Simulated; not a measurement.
# Ga2Cl4Cs2Pd, a composed functional: a self-consistent calculation at fixed positions

Program: an electronic-structure code (development build), plane waves with its own PAW datasets. The cell is a slab in vacuum. It was generated, and needn't be a real material.

## Input

Lengths are in Å, energies in eV and positions fractional. Keys for the starting density, mixing and convergence are left out.

```yaml
crystal:
  lattice:
    - [6.682548, 0.0, 0.0]
    - [2.580995, 6.16969, 0.0]
    - [0.0, 0.0, 21.07240798]
  atoms:
    - { symbol: Ga, position: [0.983902, 0.973089, 0.59662892] }
    - { symbol: Ga, position: [0.563044, 0.569533, 0.40337108] }
    - { symbol: Cl, position: [0.624281, 0.087553, 0.45464763] }
    - { symbol: Cl, position: [0.472982, 0.90338, 0.54489748] }
    - { symbol: Cl, position: [0.873403, 0.450857, 0.55257176] }
    - { symbol: Cl, position: [0.044478, 0.676066, 0.44882732] }
    - { symbol: Cs, position: [0.384276, 0.440051, 0.55889639] }
    - { symbol: Cs, position: [0.1487, 0.139805, 0.42767786] }
    - { symbol: Pd, position: [0.778794, 0.825519, 0.50544864] }
kpoints:
  mp_grid: { grid: [3, 3, 1], shift: [0.5, 0.5, 0.0] }
magnetization:
  spin_polarized: false
scf:
  occupations: { method: fermi_dirac }
  lower_state_search: "off"
hamiltonian:
  pseudopotentials: { kind: paw }
  xc: { exchange: r2scan, correlation: pbe }
efield:
  axis: 3
  dipole_correction: true
basis:
  ecutwfc: 500
```

## Result

- Free energy: -30273.4763 eV per cell, -3363.7196 eV per atom (its zero depends on the PAW datasets)
- Energy extrapolated to zero smearing: -30273.3885 eV per cell
- Valence electrons: 90
- k-points at the start of the run: 5
- Spin: not polarised

Electrons near each atom are the smooth valence density's integral over a sphere (radii in Å: Ga 1.40, Cl 1.28, Cs 1.40, Pd 1.40). The spheres may overlap, only waves up to 11 Å⁻¹ are summed, and the values aren't ionic charges.

| Atom | Electrons |
|---|---|
| Ga 1 | 11.52 |
| Ga 2 | 11.48 |
| Cl 3 | 6.71 |
| Cl 4 | 6.53 |
| Cl 5 | 6.26 |
| Cl 6 | 6.55 |
| Cs 7 | 6.73 |
| Cs 8 | 6.71 |
| Pd 9 | 18.37 |

Long-wave Fourier components of the smooth valence density, as its integral over the cell times exp(-iG·r), in electrons:

| h k l | d, Å | Re | Im |
|---|---|---|---|
| 0 0 1 | 21.072 | -81.4 | -0.01 |
| 0 0 2 | 10.536 | 58.9 | -0.35 |
| 0 0 3 | 7.024 | -30.4 | 1.18 |
| 0 1 0 | 6.170 | 7.92 | 17.4 |
| 1 0 0 | 6.165 | 2.52 | 17.6 |
| 0 1 1 | 5.921 | -7.40 | -8.98 |
| 0 1 -1 | 5.921 | -8.04 | -24.2 |
| 1 0 1 | 5.917 | -1.99 | -8.64 |
| 1 0 -1 | 5.917 | -2.37 | -25.4 |
| 1 1 0 | 5.565 | -1.77 | 5.77 |
| 1 1 1 | 5.381 | -0.45 | -5.04 |
| 1 1 -1 | 5.381 | 9.65 | -8.59 |
| 0 1 2 | 5.324 | 6.90 | 2.79 |
| 0 1 -2 | 5.324 | 7.56 | 25.9 |

This state isn't known to be the ground state.
